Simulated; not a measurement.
# Te2, a composed functional: a self-consistent calculation at fixed positions

Program: an electronic-structure code (development build), plane waves with its own PAW datasets. The system is an isolated atom, molecule or cluster in a periodic box.

## Input

Lengths are in Å, energies in eV and positions fractional. Keys for the starting density, mixing and convergence are left out.

```yaml
crystal:
  lattice:
    - [12.443989, 0.0, 0.0]
    - [0.0, 8.660005, 0.0]
    - [0.0, 0.0, 13.598809]
  atoms:
    - { symbol: Te, position: [0.493163, 0.030346, 0.323337] }
    - { symbol: Te, position: [0.431057, 0.065727, 0.104103] }
kpoints:
  mp_grid: { grid: [1, 1, 1], shift: [0.0, 0.0, 0.0] }
magnetization:
  spin_polarized: false
scf:
  occupations: { method: fermi_dirac }
  lower_state_search: "off"
hamiltonian:
  pseudopotentials: { kind: paw }
  xc: { exchange: { pbe: 0.53, rpbe: 0.47 }, correlation: pbe }
basis:
  ecutwfc: 420
```

## Result

- Free energy: -13965.9178 eV per cell, -6982.9589 eV per atom (its zero depends on the PAW datasets)
- Energy extrapolated to zero smearing: -13965.7790 eV per cell
- Valence electrons: 32
- k-points at the start of the run: 1
- Spin: not polarised

Electrons near each atom are the smooth valence density's integral over a sphere (radii in Å: Te 1.40). The spheres may overlap, only waves up to 11 Å⁻¹ are summed, and the values aren't ionic charges.

| Atom | Electrons |
|---|---|
| Te 1 | 13.82 |
| Te 2 | 13.82 |

Long-wave Fourier components of the smooth valence density, as its integral over the cell times exp(-iG·r), in electrons:

| h k l | d, Å | Re | Im |
|---|---|---|---|
| 0 0 1 | 13.599 | 5.42 | -23.4 |
| 1 0 0 | 12.444 | -29.3 | -7.11 |
| 1 0 1 | 9.180 | -8.54 | 17.0 |
| 1 0 -1 | 9.180 | 0.27 | -26.3 |
| 0 1 0 | 8.660 | 28.0 | -8.72 |
| 0 1 1 | 7.305 | -1.77 | -24.0 |
| 0 1 -1 | 7.305 | 10.1 | 17.3 |
| 1 1 0 | 7.108 | -28.3 | 1.80 |
| 1 -1 0 | 7.108 | -23.3 | -13.9 |
| 0 0 2 | 6.799 | -5.02 | -2.46 |
| 1 1 1 | 6.300 | -3.24 | 19.6 |
| 1 1 -1 | 6.300 | -6.54 | -21.8 |
| 1 -1 1 | 6.300 | -10.5 | 10.9 |
| 1 -1 -1 | 6.300 | 7.86 | -24.4 |

This state isn't known to be the ground state.
